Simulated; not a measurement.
# Lu4Sb4S4, PBE: a self-consistent calculation at fixed positions

Program: an electronic-structure code (development build), plane waves with its own PAW datasets. The cell is a known structure type with other elements put in, then strained and with its atoms displaced. It was generated, and needn't be a real material.

## Input

Lengths are in Å, energies in eV and positions fractional. Keys for the starting density, mixing and convergence are left out.

```yaml
crystal:
  lattice:
    - [6.595812, 0.243168, -0.053713]
    - [0.239532, 6.413936, 0.020606]
    - [2.434948, 0.110981, 6.016239]
  atoms:
    - { symbol: Lu, position: [0.666709, 0.005218, 0.320986] }
    - { symbol: Lu, position: [0.326535, 0.525007, 0.204186] }
    - { symbol: Lu, position: [0.284026, 0.987898, 0.72916] }
    - { symbol: Lu, position: [0.70274, 0.501916, 0.810335] }
    - { symbol: Sb, position: [0.12897, 0.128705, 0.137613] }
    - { symbol: Sb, position: [0.833726, 0.624098, 0.389079] }
    - { symbol: Sb, position: [0.847769, 0.890742, 0.872065] }
    - { symbol: Sb, position: [0.155257, 0.365136, 0.629146] }
    - { symbol: S, position: [0.64879, 0.145444, 0.688982] }
    - { symbol: S, position: [0.345541, 0.654308, 0.83191] }
    - { symbol: S, position: [0.348991, 0.857813, 0.340162] }
    - { symbol: S, position: [0.639627, 0.350275, 0.176945] }
kpoints:
  mp_grid: { grid: [3, 3, 3], shift: [0.5, 0.5, 0.5] }
magnetization:
  spin_polarized: false
scf:
  occupations: { method: fermi_dirac }
  lower_state_search: "off"
hamiltonian:
  pseudopotentials: { kind: paw }
  xc: pbe
basis:
  ecutwfc: 420
```

## Result

- Free energy: -88478.3482 eV per cell, -7373.1957 eV per atom (its zero depends on the PAW datasets)
- Energy extrapolated to zero smearing: -88478.2452 eV per cell
- Valence electrons: 184
- k-points at the start of the run: 14
- Spin: not polarised

Electrons near each atom are the smooth valence density's integral over a sphere (radii in Å: Lu 1.40, Sb 1.40, S 1.32). The spheres may overlap, only waves up to 11 Å⁻¹ are summed, and the values aren't ionic charges.

| Atom | Electrons |
|---|---|
| Lu 1 | 23.46 |
| Lu 2 | 23.51 |
| Lu 3 | 23.55 |
| Lu 4 | 23.40 |
| Sb 5 | 13.19 |
| Sb 6 | 13.27 |
| Sb 7 | 13.27 |
| Sb 8 | 13.30 |
| S 9 | 5.53 |
| S 10 | 5.68 |
| S 11 | 5.67 |
| S 12 | 5.78 |

Long-wave Fourier components of the smooth valence density, as its integral over the cell times exp(-iG·r), in electrons:

| h k l | d, Å | Re | Im |
|---|---|---|---|
| 0 1 0 | 6.401 | 1.81 | 3.03 |
| 1 0 0 | 6.124 | -14.5 | 0.41 |
| 0 0 1 | 6.036 | 0.68 | 2.17 |
| 1 0 1 | 5.401 | 1.26 | 6.01 |
| 1 1 0 | 4.579 | -7.82 | -6.83 |
| 0 1 1 | 4.407 | -6.31 | 2.73 |
| 0 1 -1 | 4.375 | -7.02 | -2.36 |
| 1 -1 0 | 4.285 | 13.4 | 0.38 |
| 1 1 1 | 4.267 | 71.6 | -6.84 |
| 1 -1 1 | 4.002 | 68.5 | -1.24 |
| 1 0 -1 | 3.677 | 0.24 | -10.3 |
| 2 0 1 | 3.254 | 1.31 | -8.50 |
| 1 1 -1 | 3.238 | -17.1 | -3.26 |
| 1 0 2 | 3.214 | -35.9 | 2.91 |

This state isn't known to be the ground state.
